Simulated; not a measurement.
# Sm3NIn, PBEsol: a self-consistent calculation at fixed positions

Program: an electronic-structure code (development build), plane waves with its own PAW datasets. The cell is strained, with displaced atoms. It was generated, and needn't be a real material.

## Input

Lengths are in Å, energies in eV and positions fractional. Keys for the starting density, mixing and convergence are left out.

```yaml
crystal:
  lattice:
    - [4.759164, 0.015411, 0.009498]
    - [0.015411, 4.728864, 0.010422]
    - [0.009498, 0.010422, 4.760682]
  atoms:
    - { symbol: Sm, position: [0.500545, 0.526286, 0.988715] }
    - { symbol: Sm, position: [0.994704, 0.510717, 0.47783] }
    - { symbol: Sm, position: [0.535282, 0.010896, 0.492575] }
    - { symbol: "N", position: [0.503408, 0.502096, 0.497413] }
    - { symbol: In, position: [0.015589, 0.97514, 0.989554] }
kpoints:
  mp_grid: { grid: [4, 4, 4], shift: [0.0, 0.0, 0.0] }
magnetization:
  spin_polarized: false
scf:
  occupations: { method: methfessel_paxton, width: 0.0219 }
  lower_state_search: "off"
hamiltonian:
  pseudopotentials: { kind: paw }
  xc: pbesol
basis:
  ecutwfc: 420
```

## Result

- Free energy: -30328.7909 eV per cell, -6065.7582 eV per atom (its zero depends on the PAW datasets)
- Energy extrapolated to zero smearing: -30328.7905 eV per cell
- Valence electrons: 66
- k-points at the start of the run: 36
- Spin: not polarised

Electrons near each atom are the smooth valence density's integral over a sphere (radii in Å: Sm 1.40, N 1.02, In 1.40). The spheres may overlap, only waves up to 11 Å⁻¹ are summed, and the values aren't ionic charges.

| Atom | Electrons |
|---|---|
| Sm 1 | 13.89 |
| Sm 2 | 13.89 |
| Sm 3 | 13.90 |
| N 4 | 4.88 |
| In 5 | 11.61 |

Long-wave Fourier components of the smooth valence density, as the integral over the cell of the density times exp(-iG·r), in electrons:

| h k l | d, Å | Re | Im |
|---|---|---|---|
| 0 0 1 | 4.761 | -6.12 | -0.79 |
| 1 0 0 | 4.759 | -5.96 | 2.21 |
| 0 1 0 | 4.729 | -6.14 | 3.65 |
| 1 0 1 | 3.372 | 2.52 | -4.27 |
| 1 1 0 | 3.365 | 2.75 | 1.81 |
| 0 1 1 | 3.362 | 2.32 | 3.65 |
| 1 0 -1 | 3.359 | 2.12 | -2.32 |
| 0 1 -1 | 3.348 | 2.58 | 2.02 |
| 1 -1 0 | 3.344 | 2.26 | -0.10 |
| 1 1 1 | 2.756 | 27.1 | -0.92 |
| 1 1 -1 | 2.740 | 26.5 | -5.70 |
| 1 -1 -1 | 2.736 | 26.7 | -3.24 |
| 1 -1 1 | 2.736 | 26.7 | 1.53 |
| 0 0 2 | 2.380 | 28.1 | 4.23 |

This state isn't known to be the ground state. Spin polarisation was switched off, and a magnetic state may lie much lower.
